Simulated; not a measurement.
# Pt4Hg2Se6, r2SCAN: a self-consistent calculation at fixed positions

Program: an electronic-structure code (development build), plane waves with its own PAW datasets. The cell is strained, with displaced atoms. It was generated, and needn't be a real material.

## Input

Lengths are in Å, energies in eV and positions fractional. Keys for the starting density, mixing and convergence are left out.

```yaml
crystal:
  lattice:
    - [7.009144, -0.061111, -0.040267]
    - [-0.061111, 7.328774, 0.015699]
    - [-0.02902, 0.011314, 5.179265]
  atoms:
    - { symbol: Pt, position: [0.993893, 0.991435, 0.00887] }
    - { symbol: Pt, position: [0.49519, 0.00669, 0.007871] }
    - { symbol: Pt, position: [0.992933, 0.511971, 0.975578] }
    - { symbol: Pt, position: [0.487816, 0.500025, 0.000823] }
    - { symbol: Hg, position: [0.328626, 0.659328, 0.366636] }
    - { symbol: Hg, position: [0.67462, 0.330209, 0.650929] }
    - { symbol: Se, position: [0.822134, 0.185262, 0.23693] }
    - { symbol: Se, position: [0.819534, 0.630485, 0.251574] }
    - { symbol: Se, position: [0.366988, 0.174275, 0.241588] }
    - { symbol: Se, position: [0.185395, 0.83045, 0.740648] }
    - { symbol: Se, position: [0.653009, 0.804984, 0.755415] }
    - { symbol: Se, position: [0.170117, 0.354133, 0.748633] }
kpoints:
  mp_grid: { grid: [3, 3, 4], shift: [0.0, 0.5, 0.0] }
magnetization:
  spin_polarized: false
scf:
  occupations: { method: fermi_dirac }
  lower_state_search: "off"
hamiltonian:
  pseudopotentials: { kind: paw }
  xc: r2scan
basis:
  ecutwfc: 500
```

## Result

- Free energy: -110664.5829 eV per cell, -9222.0486 eV per atom (its zero depends on the PAW datasets)
- Energy extrapolated to zero smearing: -110664.4655 eV per cell
- Valence electrons: 208
- k-points at the start of the run: 19
- Spin: not polarised

Electrons near each atom are the smooth valence density's integral over a sphere (radii in Å: Pt 1.40, Hg 1.40, Se 1.40). The spheres may overlap, only waves up to 11 Å⁻¹ are summed, and the values aren't ionic charges.

| Atom | Electrons |
|---|---|
| Pt 1 | 17.11 |
| Pt 2 | 17.58 |
| Pt 3 | 17.59 |
| Pt 4 | 16.89 |
| Hg 5 | 18.65 |
| Hg 6 | 18.59 |
| Se 7 | 15.18 |
| Se 8 | 15.39 |
| Se 9 | 15.79 |
| Se 10 | 15.14 |
| Se 11 | 15.09 |
| Se 12 | 15.41 |

Long-wave Fourier components of the smooth valence density, as the integral over the cell of the density times exp(-iG·r), in electrons:

| h k l | d, Å | Re | Im |
|---|---|---|---|
| 0 1 0 | 7.328 | -13.0 | 0.03 |
| 1 0 0 | 7.008 | -9.57 | 1.07 |
| 0 0 1 | 5.179 | 40.0 | 1.87 |
| 1 -1 0 | 5.108 | -11.2 | -3.40 |
| 1 1 0 | 5.022 | 7.44 | -0.33 |
| 0 1 1 | 4.238 | 4.37 | -4.26 |
| 0 1 -1 | 4.221 | 17.0 | 1.27 |
| 1 0 -1 | 4.188 | 3.42 | -1.05 |
| 1 0 1 | 4.143 | 12.9 | 5.45 |
| 0 2 0 | 3.664 | 1.74 | -3.56 |
| 1 -1 -1 | 3.657 | 15.1 | -2.20 |
| 1 -1 1 | 3.617 | 3.97 | -1.81 |
| 1 1 -1 | 3.615 | -20.7 | 3.82 |
| 1 1 1 | 3.596 | -15.6 | 0.71 |

This state isn't known to be the ground state.
